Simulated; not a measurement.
# Si2Ce2Al, LDA: a self-consistent calculation at fixed positions

Program: an electronic-structure code (development build), plane waves with its own PAW datasets. The cell is a known structure type with other elements put in, then strained and with its atoms displaced. It was generated, and needn't be a real material.

## Input

Lengths are in Å, energies in eV and positions fractional. Keys for the starting density, mixing and convergence are left out.

```yaml
crystal:
  lattice:
    - [0.088409, 0.021175, 4.393307]
    - [4.429192, -3.051557, 2.275555]
    - [4.336461, 3.045112, -2.087561]
  atoms:
    - { symbol: Si, position: [0.80905, 0.716085, 0.293391] }
    - { symbol: Si, position: [0.186984, 0.330426, 0.683595] }
    - { symbol: Ce, position: [0.525186, 0.700744, 0.724429] }
    - { symbol: Ce, position: [0.492823, 0.262501, 0.288598] }
    - { symbol: Al, position: [0.001075, 0.006944, 0.981998] }
kpoints:
  mp_grid: { grid: [5, 4, 4], shift: [0.0, 0.0, 0.5] }
magnetization:
  spin_polarized: false
scf:
  occupations: { method: gaussian, width: 0.2 }
  lower_state_search: "off"
hamiltonian:
  pseudopotentials: { kind: paw }
  xc: lda
basis:
  ecutwfc: 420
```

## Result

- Free energy: -14527.5253 eV per cell, -2905.5051 eV per atom (its zero depends on the PAW datasets)
- Energy extrapolated to zero smearing: -14527.4142 eV per cell
- Valence electrons: 35
- k-points at the start of the run: 40
- Spin: not polarised

Electrons near each atom are the smooth valence density's integral over a sphere (radii in Å: Si 1.40, Ce 1.40, Al 1.40). The spheres may overlap, only waves up to 11 Å⁻¹ are summed, and the values aren't ionic charges.

| Atom | Electrons |
|---|---|
| Si 1 | 3.36 |
| Si 2 | 3.36 |
| Ce 3 | 9.33 |
| Ce 4 | 9.33 |
| Al 5 | 1.91 |

Long-wave Fourier components of the smooth valence density, as its integral over the cell times exp(-iG·r), in electrons:

| h k l | d, Å | Re | Im |
|---|---|---|---|
| 0 1 0 | 5.020 | -3.27 | -0.17 |
| 0 0 1 | 5.011 | -3.37 | 0.21 |
| 0 1 1 | 4.380 | -7.76 | -1.28 |
| 1 1 0 | 3.992 | -1.59 | 0.57 |
| 1 0 -1 | 3.861 | 1.20 | 0.03 |
| 1 0 0 | 3.583 | -9.50 | 0.69 |
| 1 1 -1 | 3.550 | -9.59 | -1.58 |
| 0 1 -1 | 3.059 | 8.09 | 1.81 |
| 1 1 1 | 2.819 | 8.73 | 0.11 |
| 1 2 0 | 2.806 | 8.46 | 1.14 |
| 1 -1 -1 | 2.730 | 7.41 | -0.85 |
| 1 0 -2 | 2.712 | 7.21 | 0.02 |
| 0 2 1 | 2.637 | 3.52 | 0.85 |
| 0 1 2 | 2.633 | 3.65 | 0.17 |

This state isn't known to be the ground state.
